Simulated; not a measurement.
# YRu2Ge2, a composed functional: a self-consistent calculation at fixed positions

Program: an electronic-structure code (development build), plane waves with its own PAW datasets. The cell matches entry 1538035 of the Crystallography Open Database, at 1.000 times its volume per atom.

## Input

Lengths are in Å, energies in eV and positions fractional. Keys for the starting density, mixing and convergence are left out.

```yaml
crystal:
  lattice:
    - [0.0, 4.225541, 0.0]
    - [4.225541, 0.0, 0.0]
    - [2.11277, 2.11277, -4.919129]
  atoms:
    - { symbol: "Y", position: [0.0, 0.0, 0.0] }
    - { symbol: Ru, position: [0.75, 0.25, 0.5] }
    - { symbol: Ru, position: [0.25, 0.75, 0.5] }
    - { symbol: Ge, position: [0.371, 0.371, 0.258] }
    - { symbol: Ge, position: [0.629, 0.629, 0.742] }
kpoints:
  mp_grid: { grid: [3, 3, 3], shift: [0, 0, 0] }
magnetization:
  spin_polarized: false
scf:
  occupations: { method: fermi_dirac }
hamiltonian:
  pseudopotentials: { kind: paw }
  xc:
    exchange: pbe
    correlation: pbe
    exx: [{ coeff: 0.2, omega: 0.881 }, { coeff: 0.111 }]
basis:
  ecutwfc: 420
```

## Result

The hybrid ran on the mesh above. Its free energy and density were then corrected to a 5×5×4 mesh, by adding the change that a PBE run showed between the two meshes.

- Free energy: -24205.0628 eV per cell, -4841.0126 eV per atom (its zero depends on the PAW datasets)
- Valence electrons: 71
- k-points at the start of the run: 6
- Spin: not polarised

Electrons near each atom are the smooth valence density's integral over a sphere (radii in Å: Y 1.40, Ru 1.40, Ge 1.40). The spheres may overlap, only waves up to 11 Å⁻¹ are summed, and the values aren't ionic charges.

| Atom | Electrons |
|---|---|
| Y 1 | 8.74 |
| Ru 2 | 15.46 |
| Ru 3 | 15.46 |
| Ge 4 | 13.55 |
| Ge 5 | 13.55 |

Long-wave Fourier components of the smooth valence density, as its integral over the cell times exp(-iG·r), in electrons:

| h k l | d, Å | Re | Im |
|---|---|---|---|
| 0 0 1 | 4.919 | -19.7 | 0.00 |
| 0 1 1 | 3.883 | -8.42 | 0.00 |
| 0 1 0 | 3.883 | -8.43 | 0.00 |
| 1 0 0 | 3.883 | -8.43 | 0.00 |
| 1 0 1 | 3.883 | -8.42 | 0.00 |
| 1 1 1 | 2.988 | 5.14 | 0.00 |
| 1 -1 0 | 2.988 | 5.14 | 0.00 |
| 0 1 2 | 2.591 | 17.7 | 0.00 |
| 0 1 -1 | 2.591 | 17.7 | 0.00 |
| 1 0 2 | 2.591 | 17.7 | 0.00 |
| 1 0 -1 | 2.591 | 17.7 | 0.00 |
| 1 1 0 | 2.554 | 19.7 | 0.00 |
| 1 1 2 | 2.554 | 19.7 | 0.00 |
| 1 -1 1 | 2.554 | 19.7 | 0.00 |

This state isn't known to be the ground state.
